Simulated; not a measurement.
# BiAgSi2Br6, r2SCAN: a self-consistent calculation at fixed positions

Program: an electronic-structure code (development build), plane waves with its own PAW datasets. The cell is a known structure type with other elements put in, then strained and with its atoms displaced. It was generated, and needn't be a real material.

## Input

Lengths are in Å, energies in eV and positions fractional. Keys for the starting density, mixing and convergence are left out.

```yaml
crystal:
  lattice:
    - [0.031242, 5.228273, 5.215263]
    - [5.288574, -0.023432, 5.269937]
    - [5.293059, 5.287431, -0.027917]
  atoms:
    - { symbol: Bi, position: [0.978724, 0.038298, 0.015503] }
    - { symbol: Ag, position: [0.568323, 0.495639, 0.480421] }
    - { symbol: Si, position: [0.268863, 0.25847, 0.26792] }
    - { symbol: Si, position: [0.732019, 0.765378, 0.737898] }
    - { symbol: Br, position: [0.240601, 0.734355, 0.25562] }
    - { symbol: Br, position: [0.237623, 0.770391, 0.756575] }
    - { symbol: Br, position: [0.778856, 0.230991, 0.710303] }
    - { symbol: Br, position: [0.745044, 0.278339, 0.214156] }
    - { symbol: Br, position: [0.262737, 0.259281, 0.748503] }
    - { symbol: Br, position: [0.705635, 0.73996, 0.27378] }
kpoints:
  mp_grid: { grid: [3, 3, 3], shift: [0.0, 0.0, 0.5] }
magnetization:
  spin_polarized: false
scf:
  occupations: { method: fermi_dirac }
  lower_state_search: "off"
hamiltonian:
  pseudopotentials: { kind: paw }
  xc: r2scan
total_charge: -1
basis:
  ecutwfc: 500
```

## Result

- Free energy: -38038.3587 eV per cell, -3803.8359 eV per atom (its zero depends on the PAW datasets)
- Energy extrapolated to zero smearing: -38038.2178 eV per cell
- Valence electrons: 85
- k-points at the start of the run: 14
- Spin: not polarised

Electrons near each atom are the smooth valence density's integral over a sphere (radii in Å: Bi 1.40, Ag 1.40, Si 1.40, Br 1.40). The spheres may overlap, only waves up to 11 Å⁻¹ are summed, and the values aren't ionic charges.

| Atom | Electrons |
|---|---|
| Bi 1 | 12.96 |
| Ag 2 | 18.63 |
| Si 3 | 2.51 |
| Si 4 | 2.51 |
| Br 5 | 6.14 |
| Br 6 | 6.14 |
| Br 7 | 6.28 |
| Br 8 | 6.38 |
| Br 9 | 6.14 |
| Br 10 | 6.65 |

Long-wave Fourier components of the smooth valence density, as its integral over the cell times exp(-iG·r), in electrons:

| h k l | d, Å | Re | Im |
|---|---|---|---|
| 0 0 1 | 6.117 | -6.05 | -3.16 |
| 0 1 0 | 6.110 | -5.66 | -3.20 |
| 1 1 1 | 6.074 | -4.40 | 2.08 |
| 1 0 0 | 6.026 | -4.20 | 8.33 |
| 0 1 1 | 5.275 | 32.5 | 1.22 |
| 1 0 1 | 5.269 | 32.7 | -3.08 |
| 1 1 0 | 5.256 | 32.4 | -8.84 |
| 0 1 -1 | 3.751 | 18.6 | -5.40 |
| 1 1 2 | 3.741 | 18.8 | -8.36 |
| 1 2 1 | 3.733 | 17.5 | -5.15 |
| 1 -1 0 | 3.715 | 17.0 | -2.21 |
| 1 0 -1 | 3.714 | 16.6 | -7.61 |
| 2 1 1 | 3.692 | 15.8 | -11.6 |
| 1 0 2 | 3.195 | -1.30 | 2.39 |

This state isn't known to be the ground state.
